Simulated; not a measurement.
# Hg8Cu4Hf4, PBE: a self-consistent calculation at fixed positions

Program: an electronic-structure code (development build), plane waves with its own PAW datasets. The cell is strained, with displaced atoms. It was generated, and needn't be a real material.

## Input

Lengths are in Å, energies in eV and positions fractional. Keys for the starting density, mixing and convergence are left out.

```yaml
crystal:
  lattice:
    - [-3.586818, 7.094917, 3.57804]
    - [3.630354, -3.51847, 7.141638]
    - [3.570808, 3.523347, 0.032212]
  atoms:
    - { symbol: Hg, position: [0.000581, 0.998832, 0.987811] }
    - { symbol: Hg, position: [0.001585, 0.5122, 0.500276] }
    - { symbol: Hg, position: [0.499344, 0.741431, 0.754378] }
    - { symbol: Hg, position: [0.504719, 0.246964, 0.231373] }
    - { symbol: Hg, position: [0.377989, 0.564745, 0.30804] }
    - { symbol: Hg, position: [0.367455, 0.058871, 0.809131] }
    - { symbol: Hg, position: [0.878888, 0.307812, 0.068728] }
    - { symbol: Hg, position: [0.869198, 0.80753, 0.563487] }
    - { symbol: Cu, position: [0.2504, 0.377266, 0.869956] }
    - { symbol: Cu, position: [0.252093, 0.875742, 0.37634] }
    - { symbol: Cu, position: [0.749389, 0.122678, 0.630916] }
    - { symbol: Cu, position: [0.745559, 0.621957, 0.119749] }
    - { symbol: Hf, position: [0.12985, 0.187541, 0.441523] }
    - { symbol: Hf, position: [0.128678, 0.690379, 0.929239] }
    - { symbol: Hf, position: [0.635434, 0.939673, 0.183774] }
    - { symbol: Hf, position: [0.625806, 0.427338, 0.681323] }
kpoints:
  mp_grid: { grid: [3, 2, 4], shift: [0.0, 0.5, 0.5] }
magnetization:
  spin_polarized: false
scf:
  occupations: { method: fermi_dirac }
  lower_state_search: "off"
hamiltonian:
  pseudopotentials: { kind: paw }
  xc: pbe
basis:
  ecutwfc: 420
```

## Result

- Free energy: -199889.2326 eV per cell, -12493.0770 eV per atom (its zero depends on the PAW datasets)
- Energy extrapolated to zero smearing: -199889.0761 eV per cell
- Valence electrons: 340
- k-points at the start of the run: 12
- Spin: not polarised

Electrons near each atom are the smooth valence density's integral over a sphere (radii in Å: Hg 1.40, Cu 1.40, Hf 1.40). The spheres may overlap, only waves up to 11 Å⁻¹ are summed, and the values aren't ionic charges.

| Atom | Electrons |
|---|---|
| Hg 1 | 18.63 |
| Hg 2 | 18.61 |
| Hg 3 | 18.60 |
| Hg 4 | 18.62 |
| Hg 5 | 18.54 |
| Hg 6 | 18.53 |
| Hg 7 | 18.53 |
| Hg 8 | 18.54 |
| Cu 9 | 18.23 |
| Cu 10 | 18.22 |
| Cu 11 | 18.24 |
| Cu 12 | 18.21 |
| Hf 13 | 23.64 |
| Hf 14 | 23.66 |
| Hf 15 | 23.64 |
| Hf 16 | 23.65 |

Long-wave Fourier components of the smooth valence density, as its integral over the cell times exp(-iG·r), in electrons:

| h k l | d, Å | Re | Im |
|---|---|---|---|
| 0 1 0 | 8.613 | 0.62 | 0.70 |
| 1 0 0 | 8.237 | -0.32 | 0.27 |
| 1 -1 0 | 6.554 | 0.79 | -0.80 |
| 1 1 0 | 5.492 | 2.76 | 1.93 |
| 0 0 1 | 4.803 | 1.60 | 3.59 |
| 1 0 1 | 4.793 | 1.30 | 3.07 |
| 0 1 1 | 4.321 | 0.62 | -0.42 |
| 0 2 0 | 4.307 | -1.60 | -3.70 |
| 1 -1 1 | 4.251 | 2.07 | 3.24 |
| 1 1 1 | 4.128 | -2.18 | 21.2 |
| 1 -2 0 | 4.125 | -1.82 | 19.5 |
| 2 0 0 | 4.118 | -10.2 | -21.8 |
| 0 1 -1 | 4.079 | -2.04 | 17.6 |
| 2 -1 0 | 3.998 | -2.69 | 0.66 |

This state isn't known to be the ground state.
